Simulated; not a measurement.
# Na2Zr2Cl6, HSE06: a self-consistent calculation at fixed positions

Program: an electronic-structure code (development build), plane waves with its own PAW datasets. The cell is a known structure type with other elements put in, at an estimated volume. It was generated, and needn't be a real material.

## Input

Lengths are in Å, energies in eV and positions fractional. Keys for the starting density, mixing and convergence are left out.

```yaml
crystal:
  lattice:
    - [6.688339, 0.0, 0.0]
    - [-3.34417, 5.792278, 0.0]
    - [-3.34417, 1.930759, 6.300698]
  atoms:
    - { symbol: Na, position: [0.1449, 0.8551, 0.4347] }
    - { symbol: Na, position: [0.8551, 0.1449, 0.5653] }
    - { symbol: Zr, position: [0.3407, 0.6593, 0.0221] }
    - { symbol: Zr, position: [0.6593, 0.3407, 0.9779] }
    - { symbol: Cl, position: [0.449, 0.9328, 0.2331] }
    - { symbol: Cl, position: [0.0672, 0.2831, 0.2331] }
    - { symbol: Cl, position: [0.7169, 0.551, 0.2331] }
    - { symbol: Cl, position: [0.551, 0.0672, 0.7669] }
    - { symbol: Cl, position: [0.9328, 0.7169, 0.7669] }
    - { symbol: Cl, position: [0.2831, 0.449, 0.7669] }
kpoints:
  mp_grid: { grid: [2, 2, 2], shift: [0, 0, 0] }
magnetization:
  spin_polarized: false
scf:
  occupations: { method: fermi_dirac, width: 0.0125 }
hamiltonian:
  pseudopotentials: { kind: paw }
  xc: hse06
total_charge: 2
basis:
  ecutwfc: 420
```

## Result

The hybrid ran on the mesh above. Its free energy and density were then corrected to a 3×3×3 mesh, by adding the change that a PBE run showed between the two meshes.

- Free energy: -17854.5532 eV per cell, -1785.4553 eV per atom (its zero depends on the PAW datasets)
- Valence electrons: 82
- k-points at the start of the run: 4
- Spin: not polarised

Electrons near each atom are the smooth valence density's integral over a sphere (radii in Å: Na 1.40, Zr 1.40, Cl 1.28). The spheres may overlap, only waves up to 11 Å⁻¹ are summed, and the values aren't ionic charges.

| Atom | Electrons |
|---|---|
| Na 1 | 8.18 |
| Na 2 | 8.18 |
| Zr 3 | 9.72 |
| Zr 4 | 9.72 |
| Cl 5 | 6.25 |
| Cl 6 | 6.25 |
| Cl 7 | 6.25 |
| Cl 8 | 6.25 |
| Cl 9 | 6.25 |
| Cl 10 | 6.25 |

Long-wave Fourier components of the smooth valence density, as its integral over the cell times exp(-iG·r), in electrons:

| h k l | d, Å | Re | Im |
|---|---|---|---|
| 0 0 1 | 6.301 | 8.15 | 0.00 |
| 1 -1 -1 | 5.538 | -2.98 | 0.00 |
| 1 0 0 | 5.538 | -2.98 | 0.00 |
| 0 1 0 | 5.538 | -2.98 | 0.00 |
| 0 1 1 | 4.939 | -14.0 | 0.00 |
| 1 0 -1 | 4.939 | -14.0 | 0.00 |
| 1 -1 0 | 4.939 | -14.0 | 0.00 |
| 1 0 1 | 3.662 | -19.5 | 0.00 |
| 1 -1 -2 | 3.662 | -19.5 | 0.00 |
| 0 1 -1 | 3.662 | -19.5 | 0.00 |
| 2 -1 -1 | 3.344 | 15.3 | 0.00 |
| 1 1 0 | 3.344 | 15.3 | 0.00 |
| 1 -2 -1 | 3.344 | 15.3 | 0.00 |
| 0 1 2 | 3.166 | -4.32 | 0.00 |

This state isn't known to be the ground state.
